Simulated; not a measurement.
# Mg2TlLi, r2SCAN: a self-consistent calculation at fixed positions

Program: an electronic-structure code (development build), plane waves with its own PAW datasets. The cell is a known structure type with other elements put in, at an estimated volume, with no exact symmetry. It was generated, and needn't be a real material.

## Input

Lengths are in Å, energies in eV and positions fractional. Keys for the starting density, mixing and convergence are left out.

```yaml
crystal:
  lattice:
    - [-0.01309865, 3.40928441, 3.39889107]
    - [3.43210157, 0.0101654, 3.37562703]
    - [3.46391743, 3.41783622, -0.02165046]
  atoms:
    - { symbol: Mg, position: [0.261228, 0.245743, 0.262728] }
    - { symbol: Mg, position: [0.750169, 0.738097, 0.746823] }
    - { symbol: Tl, position: [0.013432, 0.9826, 0.006258] }
    - { symbol: Li, position: [0.514147, 0.497883, 0.507759] }
kpoints:
  mp_grid: { grid: [5, 5, 5], shift: [0.0, 0.5, 0.0] }
magnetization:
  spin_polarized: false
scf:
  occupations: { method: cold, width: 0.1002 }
  lower_state_search: "off"
hamiltonian:
  pseudopotentials: { kind: paw }
  xc: r2scan
basis:
  ecutwfc: 500
```

## Result

- Free energy: -15517.0948 eV per cell, -3879.2737 eV per atom (its zero depends on the PAW datasets)
- Energy extrapolated to zero smearing: -15517.0945 eV per cell
- Valence electrons: 36
- k-points at the start of the run: 63
- Spin: not polarised

Electrons near each atom are the smooth valence density's integral over a sphere (radii in Å: Mg 1.40, Tl 1.40, Li 1.40). The spheres may overlap, only waves up to 11 Å⁻¹ are summed, and the values aren't ionic charges.

| Atom | Electrons |
|---|---|
| Mg 1 | 8.89 |
| Mg 2 | 8.89 |
| Tl 3 | 11.48 |
| Li 4 | 2.61 |

Long-wave Fourier components of the smooth valence density, as its integral over the cell times exp(-iG·r), in electrons:

| h k l | d, Å | Re | Im |
|---|---|---|---|
| 0 0 1 | 3.973 | 6.03 | -0.22 |
| 1 0 0 | 3.960 | 6.23 | -0.54 |
| 1 1 1 | 3.940 | 8.52 | 0.12 |
| 0 1 0 | 3.924 | 6.30 | 0.92 |
| 0 1 1 | 3.454 | -5.00 | 0.17 |
| 1 0 1 | 3.408 | -5.05 | -0.27 |
| 1 1 0 | 3.398 | -5.05 | -0.18 |
| 1 0 -1 | 2.438 | 19.6 | -0.38 |
| 1 1 2 | 2.433 | 19.4 | -1.13 |
| 1 -1 0 | 2.420 | 19.4 | -2.26 |
| 2 1 1 | 2.407 | 19.2 | -1.49 |
| 1 2 1 | 2.407 | 19.3 | 0.75 |
| 0 1 -1 | 2.406 | 19.3 | 1.88 |
| 0 1 2 | 2.088 | 3.96 | 0.24 |

This state isn't known to be the ground state.
